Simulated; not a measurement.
# LuP, r2SCAN: a self-consistent calculation at fixed positions

Program: an electronic-structure code (development build), plane waves with its own PAW datasets. The cell is a known structure type with other elements put in, then strained and with its atoms displaced. It was generated, and needn't be a real material.

## Input

Lengths are in Å, energies in eV and positions fractional. Keys for the starting density, mixing and convergence are left out.

```yaml
crystal:
  lattice:
    - [0.019731, 2.785735, 2.838241]
    - [2.832422, 0.004706, 2.853267]
    - [2.716245, 2.684584, 0.120882]
  atoms:
    - { symbol: Lu, position: [0.973344, 0.931885, 0.141794] }
    - { symbol: P, position: [0.558485, 0.561037, 0.405866] }
kpoints:
  mp_grid: { grid: [6, 6, 6], shift: [0.0, 0.0, 0.5] }
magnetization:
  spin_polarized: false
scf:
  occupations: { method: fermi_dirac, width: 0.013 }
  lower_state_search: "off"
hamiltonian:
  pseudopotentials: { kind: paw }
  xc: r2scan
basis:
  ecutwfc: 500
```

## Result

- Free energy: -15504.8628 eV per cell, -7752.4314 eV per atom (its zero depends on the PAW datasets)
- Energy extrapolated to zero smearing: -15504.8628 eV per cell
- Valence electrons: 30
- k-points at the start of the run: 108
- Spin: not polarised

Electrons near each atom are the smooth valence density's integral over a sphere (radii in Å: Lu 1.40, P 1.39). The spheres may overlap, only waves up to 11 Å⁻¹ are summed, and the values aren't ionic charges.

| Atom | Electrons |
|---|---|
| Lu 1 | 23.16 |
| P 2 | 4.99 |

Long-wave Fourier components of the smooth valence density, as its integral over the cell times exp(-iG·r), in electrons:

| h k l | d, Å | Re | Im |
|---|---|---|---|
| 1 1 1 | 3.241 | 15.0 | -4.86 |
| 0 1 0 | 3.234 | 14.3 | 8.31 |
| 1 0 0 | 3.213 | 15.6 | 3.78 |
| 0 0 1 | 3.058 | 9.31 | -14.8 |
| 1 1 0 | 2.781 | 14.7 | 8.09 |
| 0 1 1 | 2.761 | 16.2 | -6.97 |
| 1 0 1 | 2.730 | 13.6 | -10.4 |
| 1 2 1 | 2.010 | 12.7 | 1.49 |
| 2 1 1 | 1.988 | 12.5 | -1.71 |
| 1 -1 0 | 1.978 | 12.2 | -3.18 |
| 1 0 -1 | 1.912 | 5.97 | 10.3 |
| 0 1 -1 | 1.911 | 3.08 | 11.4 |
| 1 1 2 | 1.907 | 4.64 | -11.0 |
| 2 2 1 | 1.710 | 10.2 | 2.92 |

This state isn't known to be the ground state.
